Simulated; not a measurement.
# Ru3Zr3B3, r2SCANh: a self-consistent calculation at fixed positions

Program: an electronic-structure code (development build), plane waves with its own PAW datasets. The cell is a known structure type with other elements put in, at an estimated volume. It was generated, and needn't be a real material.

## Input

Lengths are in Å, energies in eV and positions fractional. Keys for the starting density, mixing and convergence are left out.

```yaml
crystal:
  lattice:
    - [3.145969, 5.448978, 0.0]
    - [-3.145969, 5.448978, 0.0]
    - [0.0, 0.0, 3.456434]
  atoms:
    - { symbol: Ru, position: [0.248, 0.752, 0.0] }
    - { symbol: Ru, position: [0.752, 0.0, 0.0] }
    - { symbol: Ru, position: [0.0, 0.248, 0.0] }
    - { symbol: Zr, position: [0.58, 0.42, 0.5] }
    - { symbol: Zr, position: [0.42, 0.0, 0.5] }
    - { symbol: Zr, position: [0.0, 0.58, 0.5] }
    - { symbol: B, position: [0.0, 0.0, 0.5] }
    - { symbol: B, position: [0.3333, 0.3334, 0.0] }
    - { symbol: B, position: [0.6667, 0.6666, 0.0] }
kpoints:
  mp_grid: { grid: [2, 2, 4], shift: [0, 0, 0] }
magnetization:
  spin_polarized: false
scf:
  occupations: { method: fermi_dirac }
hamiltonian:
  pseudopotentials: { kind: paw }
  xc: r2scanh
basis:
  ecutwfc: 500
```

## Result

The hybrid ran on the mesh above. Its free energy and density were then corrected to a 4×4×5 mesh, by adding the change that an r2SCAN run showed between the two meshes.

- Free energy: -30730.3416 eV per cell, -3414.4824 eV per atom (its zero depends on the PAW datasets)
- Valence electrons: 93
- k-points at the start of the run: 9
- Spin: not polarised

Electrons near each atom are the smooth valence density's integral over a sphere (radii in Å: Ru 1.40, Zr 1.40, B 1.15). The spheres may overlap, only waves up to 11 Å⁻¹ are summed, and the values aren't ionic charges.

| Atom | Electrons |
|---|---|
| Ru 1 | 15.51 |
| Ru 2 | 15.50 |
| Ru 3 | 15.51 |
| Zr 4 | 10.23 |
| Zr 5 | 10.23 |
| Zr 6 | 10.23 |
| B 7 | 2.87 |
| B 8 | 2.86 |
| B 9 | 2.86 |

Long-wave Fourier components of the smooth valence density, as its integral over the cell times exp(-iG·r), in electrons:

| h k l | d, Å | Re | Im |
|---|---|---|---|
| 0 1 0 | 5.449 | 6.76 | 0.00 |
| 1 1 0 | 5.449 | 6.76 | 0.00 |
| 1 0 0 | 5.449 | 6.76 | 0.00 |
| 0 0 1 | 3.456 | 13.8 | 0.00 |
| 1 2 0 | 3.146 | -12.9 | 8.62 |
| 1 -1 0 | 3.146 | -12.9 | 8.62 |
| 2 1 0 | 3.146 | -12.9 | -8.62 |
| 0 1 1 | 2.919 | 11.3 | 0.00 |
| 0 1 -1 | 2.919 | 11.3 | 0.00 |
| 1 1 1 | 2.919 | 11.3 | 0.00 |
| 1 1 -1 | 2.919 | 11.3 | 0.00 |
| 1 0 1 | 2.919 | 11.3 | 0.00 |
| 1 0 -1 | 2.919 | 11.3 | 0.00 |
| 0 2 0 | 2.724 | 1.98 | 0.00 |

This state isn't known to be the ground state.
